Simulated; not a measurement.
# Cd2Ni2, PBE with spin-orbit coupling: a self-consistent calculation at fixed positions

Program: an electronic-structure code (development build), plane waves with its own PAW datasets. The cell is a known structure type with other elements put in, at an estimated volume, with no exact symmetry. It was generated, and needn't be a real material.

## Input

Lengths are in Å, energies in eV and positions fractional. Keys for the starting density, mixing and convergence are left out.

```yaml
crystal:
  lattice:
    - [2.875713, 0.009249, -0.012596]
    - [0.018498, 6.051864, 0.102654]
    - [-0.015106, 0.061557, 3.560478]
  atoms:
    - { symbol: Cd, position: [0.052428, 0.499392, 0.011519] }
    - { symbol: Ni, position: [0.477804, 0.2467825, 0.521877], spin: 1.17, spin_axis: [0.0, 0.0, 1.0] }
    - { symbol: Cd, position: [0.052428, 0.999392, 0.011519] }
    - { symbol: Ni, position: [0.477804, 0.7467825, 0.521877], spin: 1.17, spin_axis: [0.9291, 0.0, 0.36982] }
kpoints:
  mp_grid: { grid: [6, 3, 5], shift: [0.0, 0.5, 0.0] }
magnetization:
  noncollinear: true
  spin_orbit: true
scf:
  occupations: { method: fermi_dirac, width: 0.0689 }
hamiltonian:
  pseudopotentials: { kind: paw_fr }
  xc: pbe
basis:
  ecutwfc: 420
```

## Result

The moments were held by a constraint that the input above leaves out: spin_locking {"lock_directions": true}.

- Free energy: -28193.9367 eV per cell, -7048.4842 eV per atom (its zero depends on the PAW datasets)
- Energy extrapolated to zero smearing: -28193.9226 eV per cell
- Valence electrons: 76
- k-points at the start of the run: 90
- Spin: spinor wavefunctions, with every site's spin moment under 0.01 μB

Electrons near each atom are the smooth valence density's integral over a sphere (radii in Å: Cd 1.40, Ni 1.38). The spheres may overlap, only waves up to 11 Å⁻¹ are summed, and the values aren't ionic charges.

| Atom | Electrons |
|---|---|
| Cd 1 | 18.92 |
| Ni 2 | 17.48 |
| Cd 3 | 18.92 |
| Ni 4 | 17.48 |

Long-wave Fourier components of the smooth valence density, as its integral over the cell times exp(-iG·r), in electrons:

| h k l | d, Å | Re | Im |
|---|---|---|---|
| 0 0 1 | 3.559 | 0.63 | 1.88 |
| 0 2 0 | 3.025 | -0.28 | -0.90 |
| 1 0 0 | 2.876 | -1.68 | -12.2 |
| 0 2 1 | 2.345 | 45.4 | -3.71 |
| 0 2 -1 | 2.267 | 43.8 | 5.78 |
| 1 0 -1 | 2.246 | 42.4 | 0.93 |
| 1 0 1 | 2.227 | 41.9 | -8.09 |
| 1 2 0 | 2.091 | 39.8 | -2.24 |
| 1 -2 0 | 2.077 | 39.7 | -4.22 |
| 1 -2 -1 | 1.818 | -3.13 | -8.79 |
| 1 2 1 | 1.817 | -4.34 | -7.06 |
| 1 2 -1 | 1.789 | -2.72 | -9.86 |
| 0 0 2 | 1.779 | 33.8 | -7.41 |
| 1 -2 1 | 1.771 | -4.51 | -5.50 |
